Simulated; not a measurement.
# IrSnMn, a composed functional: a self-consistent calculation at fixed positions

Program: an electronic-structure code (development build), plane waves with its own PAW datasets. The cell is a crystal's, with a point defect. It was generated, and needn't be a real material.

## Input

Lengths are in Å, energies in eV and positions fractional. Keys for the starting density, mixing and convergence are left out.

```yaml
crystal:
  lattice:
    - [0.025129, 3.073897, 3.067945]
    - [2.998538, 0.083883, 3.009191]
    - [2.980321, 2.996925, 0.1021]
  atoms:
    - { symbol: Ir, position: [0.994292, 0.987245, 0.015497], spin: 1.0 }
    - { symbol: Sn, position: [0.225028, 0.2321, 0.253617] }
    - { symbol: Mn, position: [0.529024, 0.438526, 0.518567], spin: 4.5 }
kpoints:
  mp_grid: { grid: [3, 3, 3], shift: [0, 0, 0] }
magnetization:
  spin_polarized: true
scf:
  occupations: { method: fermi_dirac }
hamiltonian:
  pseudopotentials: { kind: paw }
  xc:
    exchange: hjs_pbesol
    correlation: pbesol
    exx: { coeff: 0.315, omega: 0.156 }
basis:
  ecutwfc: 420
```

## Result

The hybrid ran on the mesh above. Its free energy and density were then corrected to a 5×5×5 mesh, by adding the change that a PBEsol run showed between the two meshes.

- Free energy: -21703.8737 eV per cell, -7234.6246 eV per atom (its zero depends on the PAW datasets)
- Valence electrons: 46
- k-points at the start of the run: 14
- Spin: collinear
- Total spin moment of the cell: about 4.4 μB

Electrons near each atom are the smooth valence density's integral over a sphere (radii in Å: Ir 1.40, Sn 1.40, Mn 1.40). The spheres may overlap, only waves up to 11 Å⁻¹ are summed, and the values aren't ionic charges. The spin moments are the program's own, from other spheres that don't overlap.

| Atom | Electrons | Spin moment, μB |
|---|---|---|
| Ir 1 | 16.21 | 0.22 |
| Sn 2 | 12.88 | -0.05 |
| Mn 3 | 14.30 | 4.11 |

Long-wave Fourier components of the smooth valence density, as the integral over the cell of the density times exp(-iG·r), in electrons:

| h k l | d, Å | Re | Im |
|---|---|---|---|
| 1 1 1 | 3.528 | -1.94 | 8.17 |
| 1 0 0 | 3.489 | 1.85 | -6.57 |
| 0 1 0 | 3.399 | 1.94 | -12.2 |
| 0 0 1 | 3.371 | -0.04 | -8.68 |
| 1 0 1 | 2.990 | 11.7 | -4.77 |
| 1 1 0 | 2.984 | 12.1 | 1.05 |
| 0 1 1 | 2.977 | 11.7 | 1.85 |
| 2 1 1 | 2.171 | 19.9 | 1.86 |
| 1 2 1 | 2.123 | 18.7 | 6.25 |
| 1 1 2 | 2.111 | 19.6 | 0.52 |
| 1 -1 0 | 2.108 | 18.5 | -4.29 |
| 1 0 -1 | 2.092 | 19.3 | 1.28 |
| 0 1 -1 | 2.058 | 18.1 | 5.53 |
| 2 2 1 | 1.834 | 0.37 | -5.30 |

This state isn't known to be the ground state. The atoms' spin moments are those before the correction to the finer mesh.
